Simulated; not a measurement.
# Sr4Fe2F2O6, PBE: a self-consistent calculation at fixed positions

Program: an electronic-structure code (development build), plane waves with its own PAW datasets. The cell is strained, with displaced atoms. It was generated, and needn't be a real material.

## Input

Lengths are in Å, energies in eV and positions fractional. Keys for the starting density, mixing and convergence are left out.

```yaml
crystal:
  lattice:
    - [3.914189, 0.01607, 0.049019]
    - [0.01607, 3.95242, 0.022538]
    - [0.167029, 0.076796, 13.067613]
  atoms:
    - { symbol: Sr, position: [0.252552, 0.262018, 0.108154] }
    - { symbol: Sr, position: [0.761177, 0.75242, 0.889743] }
    - { symbol: Sr, position: [0.257904, 0.306545, 0.393323] }
    - { symbol: Sr, position: [0.730758, 0.727526, 0.603951] }
    - { symbol: Fe, position: [0.796976, 0.667464, 0.288989] }
    - { symbol: Fe, position: [0.304143, 0.246735, 0.719057] }
    - { symbol: F, position: [0.719701, 0.787406, 0.063224] }
    - { symbol: F, position: [0.278064, 0.291499, 0.958812] }
    - { symbol: O, position: [0.243966, 0.795741, 0.248428] }
    - { symbol: O, position: [0.748184, 0.249204, 0.254853] }
    - { symbol: O, position: [0.81694, 0.225824, 0.731981] }
    - { symbol: O, position: [0.244173, 0.746895, 0.763748] }
    - { symbol: O, position: [0.723424, 0.742645, 0.420249] }
    - { symbol: O, position: [0.262027, 0.169531, 0.570545] }
kpoints:
  mp_grid: { grid: [5, 5, 2], shift: [0.5, 0.5, 0.0] }
magnetization:
  spin_polarized: false
scf:
  occupations: { method: fermi_dirac }
  lower_state_search: "off"
hamiltonian:
  pseudopotentials: { kind: paw }
  xc: pbe
basis:
  ecutwfc: 420
```

## Result

- Free energy: -28168.8101 eV per cell, -2012.0579 eV per atom (its zero depends on the PAW datasets)
- Energy extrapolated to zero smearing: -28168.6277 eV per cell
- Valence electrons: 122
- k-points at the start of the run: 26
- Spin: not polarised

Electrons near each atom are the smooth valence density's integral over a sphere (radii in Å: Sr 1.40, Fe 1.40, F 0.96, O 0.95). The spheres may overlap, only waves up to 11 Å⁻¹ are summed, and the values aren't ionic charges.

| Atom | Electrons |
|---|---|
| Sr 1 | 8.32 |
| Sr 2 | 8.08 |
| Sr 3 | 8.17 |
| Sr 4 | 8.12 |
| Fe 5 | 16.93 |
| Fe 6 | 16.05 |
| F 7 | 6.71 |
| F 8 | 6.78 |
| O 9 | 5.59 |
| O 10 | 5.68 |
| O 11 | 5.63 |
| O 12 | 5.60 |
| O 13 | 5.69 |
| O 14 | 5.60 |

Long-wave Fourier components of the smooth valence density, as its integral over the cell times exp(-iG·r), in electrons:

| h k l | d, Å | Re | Im |
|---|---|---|---|
| 0 0 1 | 13.064 | -4.99 | -1.12 |
| 0 0 2 | 6.532 | -24.9 | 0.21 |
| 0 0 3 | 4.355 | 21.2 | -2.40 |
| 0 1 0 | 3.952 | -5.19 | -0.80 |
| 1 0 0 | 3.913 | -2.38 | -0.48 |
| 0 1 1 | 3.795 | 17.5 | 6.96 |
| 1 0 1 | 3.775 | 17.3 | -7.11 |
| 0 1 -1 | 3.771 | -15.2 | -6.82 |
| 1 0 -1 | 3.723 | -17.8 | 3.09 |
| 0 1 2 | 3.399 | -8.72 | -6.45 |
| 1 0 2 | 3.395 | -13.4 | 2.91 |
| 0 1 -2 | 3.364 | 15.4 | 8.59 |
| 1 0 -2 | 3.320 | 5.09 | -4.08 |
| 0 0 4 | 3.266 | 14.6 | -3.24 |

This state isn't known to be the ground state.
